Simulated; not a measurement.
# NdP2Ni2, PBE: a self-consistent calculation at fixed positions

Program: an electronic-structure code (development build), plane waves with its own PAW datasets. The cell is strained, with displaced atoms. It was generated, and needn't be a real material.

## Input

Lengths are in Å, energies in eV and positions fractional. Keys for the starting density, mixing and convergence are left out.

```yaml
crystal:
  lattice:
    - [-0.042001, 4.054756, -0.03404]
    - [4.030101, -0.042001, -0.065695]
    - [2.072886, 2.047226, -4.898044]
  atoms:
    - { symbol: Nd, position: [0.971208, 0.991151, 0.009288] }
    - { symbol: P, position: [0.359097, 0.404267, 0.214656] }
    - { symbol: P, position: [0.597996, 0.610387, 0.760637] }
    - { symbol: Ni, position: [0.750398, 0.238386, 0.518414] }
    - { symbol: Ni, position: [0.225032, 0.724598, 0.548198] }
kpoints:
  mp_grid: { grid: [5, 5, 4], shift: [0.5, 0.5, 0.5] }
magnetization:
  spin_polarized: false
scf:
  occupations: { method: gaussian, width: 0.0776 }
  lower_state_search: "off"
hamiltonian:
  pseudopotentials: { kind: paw }
  xc: pbe
basis:
  ecutwfc: 420
```

## Result

- Free energy: -20524.5078 eV per cell, -4104.9016 eV per atom (its zero depends on the PAW datasets)
- Energy extrapolated to zero smearing: -20524.4680 eV per cell
- Valence electrons: 60
- k-points at the start of the run: 50
- Spin: not polarised

Electrons near each atom are the smooth valence density's integral over a sphere (radii in Å: Nd 1.40, P 1.39, Ni 1.38). The spheres may overlap, only waves up to 11 Å⁻¹ are summed, and the values aren't ionic charges.

| Atom | Electrons |
|---|---|
| Nd 1 | 11.58 |
| P 2 | 4.77 |
| P 3 | 5.01 |
| Ni 4 | 17.73 |
| Ni 5 | 17.75 |

Long-wave Fourier components of the smooth valence density, as its integral over the cell times exp(-iG·r), in electrons:

| h k l | d, Å | Re | Im |
|---|---|---|---|
| 0 0 1 | 4.846 | -20.1 | 6.13 |
| 0 1 1 | 3.763 | 3.15 | 0.02 |
| 1 0 1 | 3.763 | 4.74 | 0.12 |
| 1 0 0 | 3.717 | 6.79 | 1.16 |
| 0 1 0 | 3.677 | 2.85 | 0.49 |
| 1 -1 0 | 2.888 | -17.5 | 2.43 |
| 1 1 1 | 2.827 | -17.6 | 2.01 |
| 0 1 2 | 2.561 | 10.0 | -1.23 |
| 1 0 2 | 2.548 | 3.68 | 1.58 |
| 1 0 -1 | 2.505 | 1.96 | 0.02 |
| 1 -1 -1 | 2.493 | 29.0 | 5.05 |
| 0 1 -1 | 2.481 | 9.02 | 1.51 |
| 1 1 2 | 2.480 | 29.0 | -4.87 |
| 1 -1 1 | 2.469 | 29.0 | -5.59 |

This state isn't known to be the ground state.
